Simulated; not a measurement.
# I2Na2O4H8, PBE: a self-consistent calculation at fixed positions

Program: an electronic-structure code (development build), plane waves with its own PAW datasets. The cell is strained, with displaced atoms. It was generated, and needn't be a real material.

## Input

Lengths are in Å, energies in eV and positions fractional. Keys for the starting density, mixing and convergence are left out.

```yaml
crystal:
  lattice:
    - [5.959608, -0.003874, -0.000731]
    - [-2.970962, 6.233287, -0.048282]
    - [-1.03765, -3.034142, 6.143158]
  atoms:
    - { symbol: I, position: [0.126732, 0.88196, 0.216193] }
    - { symbol: I, position: [0.873254, 0.128067, 0.784997] }
    - { symbol: Na, position: [0.803073, 0.644162, 0.474849] }
    - { symbol: Na, position: [0.176674, 0.348549, 0.530991] }
    - { symbol: O, position: [0.380368, 0.514452, 0.290325] }
    - { symbol: O, position: [0.633846, 0.504474, 0.719031] }
    - { symbol: O, position: [0.215407, 0.733703, 0.730467] }
    - { symbol: O, position: [0.790432, 0.277037, 0.298444] }
    - { symbol: H, position: [0.363325, 0.825962, 0.715511] }
    - { symbol: H, position: [0.629814, 0.149276, 0.262979] }
    - { symbol: H, position: [0.213346, 0.741847, 0.861458] }
    - { symbol: H, position: [0.784264, 0.258084, 0.152707] }
    - { symbol: H, position: [0.285759, 0.385161, 0.153188] }
    - { symbol: H, position: [0.72715, 0.628834, 0.854419] }
    - { symbol: H, position: [0.351487, 0.617719, 0.291251] }
    - { symbol: H, position: [0.64863, 0.365454, 0.710836] }
kpoints:
  mp_grid: { grid: [4, 3, 3], shift: [0.0, 0.5, 0.5] }
magnetization:
  spin_polarized: false
scf:
  occupations: { method: fermi_dirac }
  lower_state_search: "off"
hamiltonian:
  pseudopotentials: { kind: paw }
  xc: pbe
basis:
  ecutwfc: 420
```

## Result

- Free energy: -20400.5106 eV per cell, -1275.0319 eV per atom (its zero depends on the PAW datasets)
- Energy extrapolated to zero smearing: -20400.5106 eV per cell
- Valence electrons: 84
- k-points at the start of the run: 19
- Spin: not polarised

Electrons near each atom are the smooth valence density's integral over a sphere (radii in Å: I 1.40, Na 1.40, O 0.95, H 0.66). The spheres may overlap, only waves up to 11 Å⁻¹ are summed, and the values aren't ionic charges.

| Atom | Electrons |
|---|---|
| I 1 | 15.17 |
| I 2 | 15.17 |
| Na 3 | 8.38 |
| Na 4 | 8.35 |
| O 5 | 6.22 |
| O 6 | 6.06 |
| O 7 | 6.16 |
| O 8 | 6.08 |
| H 9 | 1.29 |
| H 10 | 1.25 |
| H 11 | 1.26 |
| H 12 | 1.06 |
| H 13 | 1.17 |
| H 14 | 1.23 |
| H 15 | 1.61 |
| H 16 | 1.00 |

Long-wave Fourier components of the smooth valence density, as its integral over the cell times exp(-iG·r), in electrons:

| h k l | d, Å | Re | Im |
|---|---|---|---|
| 0 0 1 | 6.119 | -13.3 | 0.50 |
| 0 1 0 | 5.565 | -3.08 | -0.08 |
| 0 1 -1 | 5.541 | 7.00 | 1.33 |
| 1 -1 0 | 5.364 | 2.58 | 0.33 |
| 1 0 0 | 5.044 | 18.7 | 0.67 |
| 1 0 -1 | 4.793 | 13.7 | -1.56 |
| 1 -1 1 | 4.170 | -23.5 | -1.34 |
| 1 -1 -1 | 3.910 | 9.52 | 0.27 |
| 0 1 1 | 3.422 | 20.4 | 0.32 |
| 1 1 -1 | 3.405 | 10.9 | 2.04 |
| 0 1 -2 | 3.405 | -16.8 | 0.03 |
| 1 0 1 | 3.362 | -11.5 | -0.51 |
| 1 -2 1 | 3.313 | -23.2 | -0.80 |
| 1 -2 0 | 3.248 | -35.5 | -1.77 |

This state isn't known to be the ground state.
